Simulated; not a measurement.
# Zn8Eu4, PBE: a self-consistent calculation at fixed positions

Program: an electronic-structure code (development build), plane waves with its own PAW datasets. The cell is a crystal's, with a point defect. It was generated, and needn't be a real material.

## Input

Lengths are in Å, energies in eV and positions fractional. Keys for the starting density, mixing and convergence are left out.

```yaml
crystal:
  lattice:
    - [3.346767, 5.704281, -0.112475]
    - [-3.185166, 5.610981, -0.216334]
    - [0.167832, -0.306772, 9.883164]
  atoms:
    - { symbol: Zn, position: [0.849469, 0.815925, 0.256176] }
    - { symbol: Zn, position: [0.173984, 0.675917, 0.750947] }
    - { symbol: Zn, position: [0.271815, 0.886107, 0.24891] }
    - { symbol: Zn, position: [0.201978, 0.192425, 0.743231] }
    - { symbol: Zn, position: [0.840189, 0.337661, 0.243902] }
    - { symbol: Zn, position: [0.667594, 0.171459, 0.762078] }
    - { symbol: Zn, position: [0.376667, 0.316639, 0.074084] }
    - { symbol: Eu, position: [0.691319, 0.656381, 0.566722] }
    - { symbol: Eu, position: [0.357904, 0.32454, 0.40533] }
    - { symbol: Eu, position: [0.673534, 0.68704, 0.968988] }
    - { symbol: Zn, position: [0.959841, 0.063024, 0.983507] }
    - { symbol: Eu, position: [0.964961, 0.021625, 0.517303] }
kpoints:
  mp_grid: { grid: [3, 3, 2], shift: [0.0, 0.5, 0.5] }
magnetization:
  spin_polarized: false
scf:
  occupations: { method: fermi_dirac }
  lower_state_search: "off"
hamiltonian:
  pseudopotentials: { kind: paw }
  xc: pbe
basis:
  ecutwfc: 420
```

## Result

- Free energy: -61589.7848 eV per cell, -5132.4821 eV per atom (its zero depends on the PAW datasets)
- Energy extrapolated to zero smearing: -61587.9237 eV per cell
- Valence electrons: 164
- k-points at the start of the run: 9
- Spin: not polarised

Electrons near each atom are the smooth valence density's integral over a sphere (radii in Å: Zn 1.40, Eu 1.40). The spheres may overlap, only waves up to 11 Å⁻¹ are summed, and the values aren't ionic charges.

| Atom | Electrons |
|---|---|
| Zn 1 | 10.97 |
| Zn 2 | 10.91 |
| Zn 3 | 10.94 |
| Zn 4 | 10.92 |
| Zn 5 | 10.94 |
| Zn 6 | 10.98 |
| Zn 7 | 10.84 |
| Eu 8 | 14.67 |
| Eu 9 | 14.64 |
| Eu 10 | 14.62 |
| Zn 11 | 10.91 |
| Eu 12 | 14.77 |

Long-wave Fourier components of the smooth valence density, as its integral over the cell times exp(-iG·r), in electrons:

| h k l | d, Å | Re | Im |
|---|---|---|---|
| 0 0 1 | 9.866 | -5.61 | -1.67 |
| 1 0 0 | 5.726 | 9.55 | 9.54 |
| 1 1 0 | 5.648 | 6.76 | 2.09 |
| 0 1 0 | 5.579 | 10.8 | -6.00 |
| 1 1 -1 | 5.035 | 0.46 | -4.74 |
| 0 1 -1 | 4.984 | -0.69 | -0.86 |
| 1 0 -1 | 4.955 | -4.88 | 3.07 |
| 1 0 1 | 4.951 | -4.73 | 2.75 |
| 0 0 2 | 4.933 | -6.69 | -0.99 |
| 1 1 1 | 4.778 | -4.09 | -2.73 |
| 0 1 1 | 4.738 | -0.79 | 1.09 |
| 1 1 -2 | 3.833 | 6.71 | -7.72 |
| 0 1 -2 | 3.809 | -7.69 | 2.26 |
| 1 0 -2 | 3.739 | -11.2 | 18.4 |

This state isn't known to be the ground state.
